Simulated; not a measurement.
# Li4Sn2Zr, a composed functional: a self-consistent calculation at fixed positions

Program: an electronic-structure code (development build), plane waves with its own PAW datasets. The cell is a known structure type with other elements put in, then strained and with its atoms displaced. It was generated, and needn't be a real material.

## Input

Lengths are in Å, energies in eV and positions fractional. Keys for the starting density, mixing and convergence are left out.

```yaml
crystal:
  lattice:
    - [5.077528, 0.012569, -0.00242]
    - [-2.527879, 4.365197, 0.025365]
    - [-2.538242, 1.486682, 6.379165]
  atoms:
    - { symbol: Li, position: [0.82449, 0.243913, 0.358971] }
    - { symbol: Li, position: [0.203315, 0.785509, 0.642725] }
    - { symbol: Li, position: [0.929399, 0.055893, 0.792606] }
    - { symbol: Li, position: [0.07339, 0.918622, 0.208928] }
    - { symbol: Sn, position: [0.594351, 0.353044, 0.90848] }
    - { symbol: Sn, position: [0.352129, 0.653974, 0.106373] }
    - { symbol: Zr, position: [0.489077, 0.461578, 0.499949] }
kpoints:
  mp_grid: { grid: [4, 4, 3], shift: [0.5, 0.5, 0.0] }
magnetization:
  spin_polarized: false
scf:
  occupations: { method: fermi_dirac }
  lower_state_search: "off"
hamiltonian:
  pseudopotentials: { kind: paw }
  xc: { exchange: { b88: 0.65, pbe: 0.35 }, correlation: pbe }
basis:
  ecutwfc: 420
```

## Result

- Free energy: -17086.0148 eV per cell, -2440.8593 eV per atom (its zero depends on the PAW datasets)
- Energy extrapolated to zero smearing: -17085.9246 eV per cell
- Valence electrons: 52
- k-points at the start of the run: 24
- Spin: not polarised

Electrons near each atom are the smooth valence density's integral over a sphere (radii in Å: Li 1.40, Sn 1.40, Zr 1.40). The spheres may overlap, only waves up to 11 Å⁻¹ are summed, and the values aren't ionic charges.

| Atom | Electrons |
|---|---|
| Li 1 | 2.70 |
| Li 2 | 2.66 |
| Li 3 | 2.61 |
| Li 4 | 2.63 |
| Sn 5 | 12.36 |
| Sn 6 | 12.41 |
| Zr 7 | 10.15 |

Long-wave Fourier components of the smooth valence density, as its integral over the cell times exp(-iG·r), in electrons:

| h k l | d, Å | Re | Im |
|---|---|---|---|
| 0 0 1 | 6.370 | 7.70 | -0.93 |
| 1 0 0 | 4.292 | -17.5 | -3.31 |
| 1 -1 -1 | 4.276 | -17.3 | -2.34 |
| 0 1 0 | 4.251 | -15.5 | -1.40 |
| 0 1 1 | 3.992 | 6.53 | 2.41 |
| 1 0 -1 | 3.990 | 2.73 | 0.08 |
| 1 -1 0 | 3.973 | 3.87 | -2.06 |
| 1 0 1 | 3.244 | -9.68 | -1.82 |
| 1 -1 -2 | 3.239 | -8.26 | -5.80 |
| 0 1 -1 | 3.207 | -8.34 | 0.80 |
| 0 0 2 | 3.185 | 7.36 | -0.46 |
| 0 1 2 | 2.893 | 4.91 | -2.87 |
| 1 0 -2 | 2.879 | 1.77 | 1.08 |
| 1 -1 1 | 2.871 | 3.02 | 2.13 |

This state isn't known to be the ground state.
